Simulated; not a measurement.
# MoO6PdSr2, PBE: a self-consistent calculation at fixed positions

Program: an electronic-structure code (development build), plane waves with its own PAW datasets. The cell is disordered. It was generated, and needn't be a real material.

## Input

Lengths are in Å, energies in eV and positions fractional. Keys for the starting density, mixing and convergence are left out.

```yaml
crystal:
  lattice:
    - [5.14969, -0.536616, 0.537925]
    - [0.128284, 4.705356, 0.43827]
    - [-0.644282, 0.593939, 5.787593]
  atoms:
    - { symbol: Mo, position: [0.638234, 0.124106, 0.224676], spin: 2.0 }
    - { symbol: O, position: [0.883243, 0.837826, 0.516629] }
    - { symbol: O, position: [0.734081, 0.28623, 0.841777] }
    - { symbol: O, position: [0.392077, 0.337485, 0.828693] }
    - { symbol: O, position: [0.775637, 0.667899, 0.280872] }
    - { symbol: O, position: [0.470065, 0.586692, 0.05575] }
    - { symbol: O, position: [0.593705, 0.242101, 0.581334] }
    - { symbol: Pd, position: [0.484115, 0.775565, 0.636453], spin: 1.0 }
    - { symbol: Sr, position: [0.15625, 0.363671, 0.404386] }
    - { symbol: Sr, position: [0.069422, 0.90802, 0.944013] }
kpoints:
  mp_grid: { grid: [4, 4, 3], shift: [0.5, 0.0, 0.0] }
magnetization:
  spin_polarized: true
  magnetic_field: 3.11
scf:
  occupations: { method: fermi_dirac, width: 0.0435 }
hamiltonian:
  pseudopotentials: { kind: paw }
  xc: pbe
total_charge: -1
basis:
  ecutwfc: 420
```

## Result

- Free energy: -22398.5583 eV per cell, -2239.8558 eV per atom (its zero depends on the PAW datasets)
- Energy extrapolated to zero smearing: -22398.5396 eV per cell
- Valence electrons: 89
- k-points at the start of the run: 24
- Spin: collinear
- Total spin moment of the cell: about 0.7 μB

Electrons near each atom are the smooth valence density's integral over a sphere (radii in Å: Mo 1.40, O 0.95, Pd 1.40, Sr 1.40). The spheres may overlap, only waves up to 11 Å⁻¹ are summed, and the values aren't ionic charges. The spin moments are the program's own, from other spheres that don't overlap.

| Atom | Electrons | Spin moment, μB |
|---|---|---|
| Mo 1 | 12.43 | -0.37 |
| O 2 | 5.52 | -0.01 |
| O 3 | 5.51 | 0.30 |
| O 4 | 5.50 | 0.48 |
| O 5 | 5.50 | -0.05 |
| O 6 | 5.47 | 0.12 |
| O 7 | 5.54 | 0.08 |
| Pd 8 | 17.34 | 0.12 |
| Sr 9 | 8.19 | 0.00 |
| Sr 10 | 8.17 | 0.00 |

Long-wave Fourier components of the smooth valence density, as its integral over the cell times exp(-iG·r), in electrons:

| h k l | d, Å | Re | Im |
|---|---|---|---|
| 0 0 1 | 5.747 | -8.25 | 4.23 |
| 1 0 0 | 5.194 | -21.5 | 10.8 |
| 0 1 0 | 4.632 | 3.12 | 2.72 |
| 0 1 1 | 3.994 | -6.39 | -6.12 |
| 1 0 -1 | 3.863 | -4.28 | 6.24 |
| 1 0 1 | 3.845 | 11.0 | -11.2 |
| 1 -1 0 | 3.573 | 1.13 | 5.95 |
| 1 1 0 | 3.352 | 5.58 | 6.48 |
| 0 1 -1 | 3.314 | 3.37 | -5.91 |
| 1 -1 -1 | 3.260 | 3.72 | -9.68 |
| 1 1 1 | 3.080 | 23.6 | 12.0 |
| 0 0 2 | 2.874 | -1.88 | -4.62 |
| 1 -1 1 | 2.850 | 0.84 | -7.68 |
| 1 1 -1 | 2.740 | 5.02 | -7.27 |

This state isn't known to be the ground state.
